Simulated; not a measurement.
# CdMg2, a composed functional: a self-consistent calculation at fixed positions

Program: an electronic-structure code (development build), plane waves with its own PAW datasets. The cell is a crystal's, with a point defect. It was generated, and needn't be a real material.

## Input

Lengths are in Å, energies in eV and positions fractional. Keys for the starting density, mixing and convergence are left out.

```yaml
crystal:
  lattice:
    - [5.169574, -0.054876, 0.00822]
    - [-0.035382, 3.205149, -0.054985]
    - [0.008666, -0.089912, 5.103321]
  atoms:
    - { symbol: Cd, position: [0.719003, 0.932771, 0.795746] }
    - { symbol: Mg, position: [0.242712, 0.495168, 0.64615] }
    - { symbol: Mg, position: [0.757237, 0.518857, 0.307996] }
kpoints:
  mp_grid: { grid: [2, 4, 2], shift: [0, 0, 0] }
magnetization:
  spin_polarized: false
scf:
  occupations: { method: fermi_dirac }
hamiltonian:
  pseudopotentials: { kind: paw }
  xc: { exchange: pbe, correlation: pbe, exx: { coeff: 0.271 } }
basis:
  ecutwfc: 420
```

## Result

The hybrid ran on the mesh above. Its free energy and density were then corrected to a 4×6×4 mesh, by adding the change that a PBE run showed between the two meshes.

- Free energy: -12105.6534 eV per cell, -4035.2178 eV per atom (its zero depends on the PAW datasets)
- Valence electrons: 40
- k-points at the start of the run: 12
- Spin: not polarised

Electrons near each atom are the smooth valence density's integral over a sphere (radii in Å: Cd 1.40, Mg 1.40). The spheres may overlap, only waves up to 11 Å⁻¹ are summed, and the values aren't ionic charges.

| Atom | Electrons |
|---|---|
| Cd 1 | 18.77 |
| Mg 2 | 8.78 |
| Mg 3 | 8.80 |

Long-wave Fourier components of the smooth valence density, as its integral over the cell times exp(-iG·r), in electrons:

| h k l | d, Å | Re | Im |
|---|---|---|---|
| 1 0 0 | 5.169 | -2.56 | 17.0 |
| 0 0 1 | 5.101 | -3.35 | 15.3 |
| 1 0 1 | 3.636 | -2.19 | 3.23 |
| 1 0 -1 | 3.626 | -0.15 | 8.96 |
| 0 1 0 | 3.203 | -1.50 | 6.44 |
| 0 1 -1 | 2.756 | 13.9 | -10.6 |
| 1 -1 0 | 2.749 | 3.25 | 12.2 |
| 1 1 0 | 2.697 | -8.80 | 10.1 |
| 0 1 1 | 2.671 | 5.67 | 12.8 |
| 2 0 0 | 2.584 | -24.1 | -4.52 |
| 0 0 2 | 2.550 | -16.4 | 4.29 |
| 1 -1 1 | 2.452 | -21.1 | 3.51 |
| 1 1 -1 | 2.412 | 18.6 | 6.67 |
| 1 -1 -1 | 2.389 | 22.0 | -0.42 |

This state isn't known to be the ground state.
